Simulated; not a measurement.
# Rb4Mn2Na2O8, r2SCAN: a self-consistent calculation at fixed positions

Program: an electronic-structure code (development build), plane waves with its own PAW datasets. The cell is strained, with displaced atoms. It was generated, and needn't be a real material.

## Input

Lengths are in Å, energies in eV and positions fractional. Keys for the starting density, mixing and convergence are left out.

```yaml
crystal:
  lattice:
    - [5.639255, 0.119926, -0.182967]
    - [0.121434, 5.953724, 0.200837]
    - [-0.54001, 0.260463, 7.910819]
  atoms:
    - { symbol: Rb, position: [0.295595, 0.247627, 0.504979] }
    - { symbol: Rb, position: [0.700946, 0.746667, 0.498912] }
    - { symbol: Rb, position: [0.855652, 0.246878, 0.824632] }
    - { symbol: Rb, position: [0.147252, 0.750165, 0.179723] }
    - { symbol: Mn, position: [0.787043, 0.251352, 0.258535] }
    - { symbol: Mn, position: [0.206428, 0.750481, 0.744471] }
    - { symbol: Na, position: [0.367871, 0.249299, 0.025719] }
    - { symbol: Na, position: [0.630873, 0.749127, 0.972592] }
    - { symbol: O, position: [0.797075, 0.246167, 0.46745] }
    - { symbol: O, position: [0.195309, 0.752488, 0.532645] }
    - { symbol: O, position: [0.053778, 0.253326, 0.181688] }
    - { symbol: O, position: [0.948711, 0.750509, 0.819732] }
    - { symbol: O, position: [0.640625, 0.022496, 0.182553] }
    - { symbol: O, position: [0.36087, 0.524432, 0.816857] }
    - { symbol: O, position: [0.35301, 0.978366, 0.819414] }
    - { symbol: O, position: [0.64305, 0.476392, 0.182134] }
kpoints:
  mp_grid: { grid: [3, 3, 3], shift: [0.0, 0.5, 0.5] }
magnetization:
  spin_polarized: false
scf:
  occupations: { method: gaussian, width: 0.1632 }
  lower_state_search: "off"
hamiltonian:
  pseudopotentials: { kind: paw }
  xc: r2scan
basis:
  ecutwfc: 500
```

## Result

- Free energy: -28452.4623 eV per cell, -1778.2789 eV per atom (its zero depends on the PAW datasets)
- Energy extrapolated to zero smearing: -28452.3146 eV per cell
- Valence electrons: 132
- k-points at the start of the run: 14
- Spin: not polarised

Electrons near each atom are the smooth valence density's integral over a sphere (radii in Å: Rb 1.40, Mn 1.40, Na 1.40, O 0.95). The spheres may overlap, only waves up to 11 Å⁻¹ are summed, and the values aren't ionic charges.

| Atom | Electrons |
|---|---|
| Rb 1 | 7.50 |
| Rb 2 | 7.50 |
| Rb 3 | 7.48 |
| Rb 4 | 7.48 |
| Mn 5 | 17.83 |
| Mn 6 | 17.87 |
| Na 7 | 8.53 |
| Na 8 | 8.53 |
| O 9 | 5.74 |
| O 10 | 5.72 |
| O 11 | 5.73 |
| O 12 | 5.78 |
| O 13 | 5.69 |
| O 14 | 5.79 |
| O 15 | 5.70 |
| O 16 | 5.81 |

Long-wave Fourier components of the smooth valence density, as its integral over the cell times exp(-iG·r), in electrons:

| h k l | d, Å | Re | Im |
|---|---|---|---|
| 0 0 1 | 7.875 | 9.76 | 0.15 |
| 0 1 0 | 5.939 | 0.26 | -0.01 |
| 1 0 0 | 5.609 | 0.13 | -0.11 |
| 0 1 1 | 4.909 | -31.3 | 0.41 |
| 1 0 -1 | 4.808 | -36.3 | -0.83 |
| 0 1 -1 | 4.591 | 30.8 | -0.20 |
| 1 0 1 | 4.362 | 19.3 | 0.22 |
| 1 1 0 | 4.178 | 19.3 | 0.06 |
| 1 -1 0 | 3.985 | -18.6 | -0.91 |
| 0 0 2 | 3.938 | -15.9 | 0.58 |
| 1 -1 -1 | 3.740 | 1.31 | -0.59 |
| 1 1 -1 | 3.733 | -1.62 | -0.33 |
| 1 1 1 | 3.649 | -13.8 | -0.05 |
| 1 -1 1 | 3.396 | 14.0 | 0.89 |

This state isn't known to be the ground state.
